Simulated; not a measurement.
# Cu2O2, a composed functional: a self-consistent calculation at fixed positions

Program: an electronic-structure code (development build), plane waves with its own PAW datasets. The cell matches entry 9014934 of the Crystallography Open Database, at 1.050 times its volume per atom.

## Input

Lengths are in Å, energies in eV and positions fractional. Keys for the starting density, mixing and convergence are left out.

```yaml
crystal:
  lattice:
    - [2.374675, 1.766829, 0.0]
    - [2.374675, -1.766829, 0.0]
    - [0.774579, 0.0, -5.144424]
  atoms:
    - { symbol: Cu, position: [0.5, 0.0, 0.0] }
    - { symbol: Cu, position: [0.0, 0.5, 0.5] }
    - { symbol: O, position: [0.4517, 0.5483, 0.75] }
    - { symbol: O, position: [0.5483, 0.4517, 0.25] }
kpoints:
  mp_grid: { grid: [4, 4, 2], shift: [0, 0, 0] }
magnetization:
  spin_polarized: false
scf:
  occupations: { method: fermi_dirac }
hamiltonian:
  pseudopotentials: { kind: paw }
  xc:
    exchange: pbe
    correlation: pbe
    exx: { coeff: 0.309, omega: 0.328 }
basis:
  ecutwfc: 420
```

## Result

The hybrid ran on the mesh above. Its free energy and density were then corrected to a 6×6×4 mesh, by adding the change that a PBE run showed between the two meshes.

- Free energy: -14378.5413 eV per cell, -3594.6353 eV per atom (its zero depends on the PAW datasets)
- Valence electrons: 50
- k-points at the start of the run: 14
- Spin: not polarised

Electrons near each atom are the smooth valence density's integral over a sphere (radii in Å: Cu 1.40, O 0.95). The spheres may overlap, only waves up to 11 Å⁻¹ are summed, and the values aren't ionic charges.

| Atom | Electrons |
|---|---|
| Cu 1 | 18.93 |
| Cu 2 | 18.93 |
| O 3 | 5.66 |
| O 4 | 5.66 |

Long-wave Fourier components of the smooth valence density, as its integral over the cell times exp(-iG·r), in electrons:

| h k l | d, Å | Re | Im |
|---|---|---|---|
| 0 1 0 | 2.824 | -8.13 | 0.00 |
| 1 0 0 | 2.824 | -8.13 | 0.00 |
| 0 1 1 | 2.574 | 24.6 | 0.00 |
| 1 0 1 | 2.574 | -24.6 | 0.00 |
| 0 0 2 | 2.572 | 19.0 | 0.00 |
| 0 1 -1 | 2.387 | 28.1 | 0.00 |
| 1 0 -1 | 2.387 | -28.1 | 0.00 |
| 1 1 0 | 2.348 | -18.3 | 0.00 |
| 0 1 2 | 1.992 | 5.67 | 0.00 |
| 1 0 2 | 1.992 | 5.67 | 0.00 |
| 1 1 2 | 1.879 | -27.3 | 0.00 |
| 0 1 -2 | 1.822 | 4.97 | 0.00 |
| 1 0 -2 | 1.822 | 4.97 | 0.00 |
| 1 -1 0 | 1.767 | -16.6 | 0.00 |

This state isn't known to be the ground state.
